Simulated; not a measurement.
# Na8F8Ag, r2SCAN: a self-consistent calculation at fixed positions

Program: an electronic-structure code (development build), plane waves with its own PAW datasets. The system is an isolated atom, molecule or cluster in a periodic box.

## Input

Lengths are in Å, energies in eV and positions fractional. Keys for the starting density, mixing and convergence are left out.

```yaml
crystal:
  lattice:
    - [15.192453, 0.0, 0.0]
    - [0.0, 15.192453, 0.0]
    - [0.0, 0.0, 15.192453]
  atoms:
    - { symbol: Na, position: [0.5, 0.318739373, 0.327246189] }
    - { symbol: F, position: [0.438008865, 0.438008865, 0.587758936] }
    - { symbol: F, position: [0.380730507, 0.619269493, 0.587758936] }
    - { symbol: Na, position: [0.318739373, 0.5, 0.672753811] }
    - { symbol: F, position: [0.380730507, 0.619269493, 0.412241064] }
    - { symbol: F, position: [0.438008865, 0.438008865, 0.412241064] }
    - { symbol: Na, position: [0.318739373, 0.5, 0.327246189] }
    - { symbol: Na, position: [0.5, 0.681260627, 0.327246189] }
    - { symbol: F, position: [0.561991135, 0.561991135, 0.587758936] }
    - { symbol: F, position: [0.619269493, 0.380730507, 0.587758936] }
    - { symbol: Na, position: [0.5, 0.318739373, 0.672753811] }
    - { symbol: Na, position: [0.681260627, 0.5, 0.672753811] }
    - { symbol: F, position: [0.619269493, 0.380730507, 0.412241064] }
    - { symbol: F, position: [0.561991135, 0.561991135, 0.412241064] }
    - { symbol: Ag, position: [0.5, 0.5, 0.5] }
    - { symbol: Na, position: [0.681260627, 0.5, 0.327246189] }
    - { symbol: Na, position: [0.5, 0.681260627, 0.672753811] }
kpoints:
  mp_grid: { grid: [1, 1, 1], shift: [0.0, 0.0, 0.0] }
magnetization:
  spin_polarized: false
scf:
  occupations: { method: fermi_dirac, width: 0.0474 }
  lower_state_search: "off"
hamiltonian:
  pseudopotentials: { kind: paw }
  xc: r2scan
total_charge: -1
basis:
  ecutwfc: 500
```

## Result

- Free energy: -25992.3046 eV per cell, -1528.9591 eV per atom (its zero depends on the PAW datasets)
- Energy extrapolated to zero smearing: -25992.2353 eV per cell
- Valence electrons: 148
- k-points at the start of the run: 1
- Spin: not polarised

Electrons near each atom are the smooth valence density's integral over a sphere (radii in Å: Na 1.40, F 0.96, Ag 1.40). The spheres may overlap, only waves up to 11 Å⁻¹ are summed, and the values aren't ionic charges.

| Atom | Electrons |
|---|---|
| Na 1 | 8.14 |
| F 2 | 6.76 |
| F 3 | 6.66 |
| Na 4 | 8.14 |
| F 5 | 6.66 |
| F 6 | 6.76 |
| Na 7 | 8.14 |
| Na 8 | 8.14 |
| F 9 | 6.76 |
| F 10 | 6.66 |
| Na 11 | 8.14 |
| Na 12 | 8.14 |
| F 13 | 6.66 |
| F 14 | 6.76 |
| Ag 15 | 18.86 |
| Na 16 | 8.14 |
| Na 17 | 8.14 |

Long-wave Fourier components of the smooth valence density, as its integral over the cell times exp(-iG·r), in electrons:

| h k l | d, Å | Re | Im |
|---|---|---|---|
| 0 0 1 | 15.193 | -99.4 | 0.00 |
| 0 1 0 | 15.193 | -115 | 0.00 |
| 1 0 0 | 15.193 | -115 | 0.00 |
| 0 1 1 | 10.743 | 80.7 | 0.00 |
| 0 1 -1 | 10.743 | 80.7 | 0.00 |
| 1 0 1 | 10.743 | 80.7 | 0.00 |
| 1 0 -1 | 10.743 | 80.7 | 0.00 |
| 1 1 0 | 10.743 | 95.7 | 0.00 |
| 1 -1 0 | 10.743 | 77.3 | 0.00 |
| 1 1 1 | 8.771 | -72.5 | 0.00 |
| 1 1 -1 | 8.771 | -72.5 | 0.00 |
| 1 -1 1 | 8.771 | -56.2 | 0.00 |
| 1 -1 -1 | 8.771 | -56.2 | 0.00 |
| 0 0 2 | 7.596 | 5.71 | 0.00 |

This state isn't known to be the ground state.
